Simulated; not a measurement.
# NaYbSe2, PBE with spin-orbit coupling: a self-consistent calculation at fixed positions

Program: an electronic-structure code (development build), plane waves with its own PAW datasets. The cell is strained, with displaced atoms. It was generated, and needn't be a real material.

## Input

Lengths are in Å, energies in eV and positions fractional. Keys for the starting density, mixing and convergence are left out.

```yaml
crystal:
  lattice:
    - [1.989295, 3.462284, -0.006791]
    - [-1.94628, 3.437449, 0.047295]
    - [-0.106651, -2.259995, 6.884937]
  atoms:
    - { symbol: Na, position: [0.949585, 0.004725, 0.992443] }
    - { symbol: Yb, position: [0.524837, 0.469436, 0.514298], spin: 1, spin_axis: [-0.01472, -0.31185, 0.95002] }
    - { symbol: Se, position: [0.267789, 0.258921, 0.71652] }
    - { symbol: Se, position: [0.70348, 0.761455, 0.271656] }
kpoints:
  mp_grid: { grid: [5, 5, 3], shift: [0.5, 0.5, 0.5] }
magnetization:
  noncollinear: true
  spin_orbit: true
scf:
  occupations: { method: fermi_dirac }
hamiltonian:
  pseudopotentials: { kind: paw_fr }
  xc: pbe
basis:
  ecutwfc: 420
```

## Result

- Free energy: -26241.3618 eV per cell, -6560.3405 eV per atom (its zero depends on the PAW datasets)
- Energy extrapolated to zero smearing: -26241.2690 eV per cell
- Valence electrons: 65
- k-points at the start of the run: 75
- Spin: spinor wavefunctions
- Total spin moment of the cell: about (0.0, 0.1, -0.1) μB

Electrons near each atom are the smooth valence density's integral over a sphere (radii in Å: Na 1.40, Yb 1.40, Se 1.40). The spheres may overlap, only waves up to 11 Å⁻¹ are summed, and the values aren't ionic charges. The spin moments are the program's own, under a smooth weight round each atom that overlaps its neighbours', so an atom can show some of a neighbour's spin and they needn't add up to the total.

| Atom | Electrons | Spin moment (x, y, z), μB |
|---|---|---|
| Na 1 | 8.28 | 0.00, 0.00, 0.00 |
| Yb 2 | 22.13 | 0.01, 0.04, -0.05 |
| Se 3 | 15.26 | 0.00, 0.00, 0.00 |
| Se 4 | 15.10 | 0.00, 0.00, -0.01 |

Long-wave Fourier components of the smooth valence density, as its integral over the cell times exp(-iG·r), in electrons:

| h k l | d, Å | Re | Im |
|---|---|---|---|
| 0 0 1 | 6.896 | -18.6 | 2.14 |
| 0 0 2 | 3.448 | 1.99 | -4.17 |
| 1 1 -1 | 3.396 | -2.06 | -0.61 |
| 1 0 0 | 3.380 | -15.4 | 4.44 |
| 0 1 0 | 3.370 | -9.97 | -3.58 |
| 1 1 0 | 3.284 | 1.06 | 1.99 |
| 1 0 -1 | 3.279 | 2.28 | -0.44 |
| 0 1 -1 | 3.201 | 0.72 | 6.49 |
| 0 1 1 | 2.880 | 43.3 | 1.18 |
| 1 1 -2 | 2.854 | 39.9 | 3.74 |
| 1 0 1 | 2.839 | 42.3 | 1.13 |
| 1 0 -2 | 2.667 | 1.51 | 1.23 |
| 1 1 1 | 2.665 | -9.57 | 2.84 |
| 0 1 -2 | 2.589 | -1.16 | -7.09 |

This state isn't known to be the ground state.
